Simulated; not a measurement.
# Ru2Sn7InSi2, r2SCAN +U: a self-consistent calculation at fixed positions

Program: an electronic-structure code (development build), plane waves with its own PAW datasets. The cell is a crystal's, with a point defect. It was generated, and needn't be a real material.

## Input

Lengths are in Å, energies in eV and positions fractional. Keys for the starting density, mixing and convergence are left out.

```yaml
crystal:
  lattice:
    - [0.006495, 6.764614, -0.000606]
    - [6.803761, 0.006495, -0.002453]
    - [3.407161, 3.386057, -5.608072]
  atoms:
    - { symbol: Ru, position: [0.247383, 0.240196, 0.513473] }
    - { symbol: Ru, position: [0.741703, 0.765544, 0.498563] }
    - { symbol: Sn, position: [0.71778, 0.496901, 0.278884] }
    - { symbol: Sn, position: [0.526884, 0.028697, 0.257479] }
    - { symbol: Sn, position: [0.008351, 0.207697, 0.270478] }
    - { symbol: Sn, position: [0.194381, 0.730615, 0.280817] }
    - { symbol: Sn, position: [0.794265, 0.291151, 0.724819] }
    - { symbol: In, position: [0.982593, 0.788153, 0.700864] }
    - { symbol: Sn, position: [0.474212, 0.95981, 0.750247] }
    - { symbol: Sn, position: [0.296225, 0.480312, 0.710718] }
    - { symbol: Si, position: [0.00799, 0.005082, 0.029656] }
    - { symbol: Si, position: [0.482732, 0.469554, 0.032304] }
kpoints:
  mp_grid: { grid: [3, 3, 3], shift: [0.5, 0.5, 0.0] }
magnetization:
  spin_polarized: false
scf:
  occupations: { method: gaussian, width: 0.1732 }
  lower_state_search: "off"
hamiltonian:
  pseudopotentials: { kind: paw }
  xc: r2scan
  hubbard:
    projectors: all-electron-ortho-atomic
    sites: [{ species: Ru, l: d, u_eff: 3.8 }]
basis:
  ecutwfc: 500
```

## Result

- Free energy: -60932.5913 eV per cell, -5077.7159 eV per atom (its zero depends on the PAW datasets)
- Energy extrapolated to zero smearing: -60932.5523 eV per cell
- Valence electrons: 151
- k-points at the start of the run: 14
- Spin: not polarised

Electrons near each atom are the smooth valence density's integral over a sphere (radii in Å: Ru 1.40, Sn 1.40, In 1.40, Si 1.40). The spheres may overlap, only waves up to 11 Å⁻¹ are summed, and the values aren't ionic charges.

| Atom | Electrons |
|---|---|
| Ru 1 | 15.20 |
| Ru 2 | 15.32 |
| Sn 3 | 12.25 |
| Sn 4 | 12.28 |
| Sn 5 | 12.34 |
| Sn 6 | 12.31 |
| Sn 7 | 12.23 |
| In 8 | 11.50 |
| Sn 9 | 12.24 |
| Sn 10 | 12.26 |
| Si 11 | 3.18 |
| Si 12 | 3.08 |

Eigenvalues of the Hubbard occupation matrices (for one spin):

- Ru 1 4d: 0.73 0.75 0.78 0.79 0.82
- Ru 2 4d: 0.74 0.75 0.79 0.80 0.82

Long-wave Fourier components of the smooth valence density, as its integral over the cell times exp(-iG·r), in electrons:

| h k l | d, Å | Re | Im |
|---|---|---|---|
| 0 1 1 | 5.819 | 0.46 | -4.33 |
| 0 1 0 | 5.815 | 3.05 | -1.93 |
| 1 0 1 | 5.793 | -0.19 | -2.76 |
| 1 0 0 | 5.792 | 0.46 | 0.70 |
| 0 0 1 | 5.606 | -36.5 | -1.30 |
| 1 1 1 | 4.802 | 3.70 | -5.33 |
| 1 -1 0 | 4.793 | 0.64 | -0.19 |
| 1 1 2 | 3.648 | -12.2 | 3.54 |
| 1 1 0 | 3.646 | -13.8 | -1.54 |
| 1 -1 -1 | 3.644 | -14.3 | -1.92 |
| 1 -1 1 | 3.642 | -22.2 | 1.78 |
| 0 2 1 | 3.402 | 2.41 | -2.47 |
| 2 0 1 | 3.382 | -0.78 | -1.22 |
| 0 1 2 | 3.277 | -1.75 | 3.58 |

This state isn't known to be the ground state.
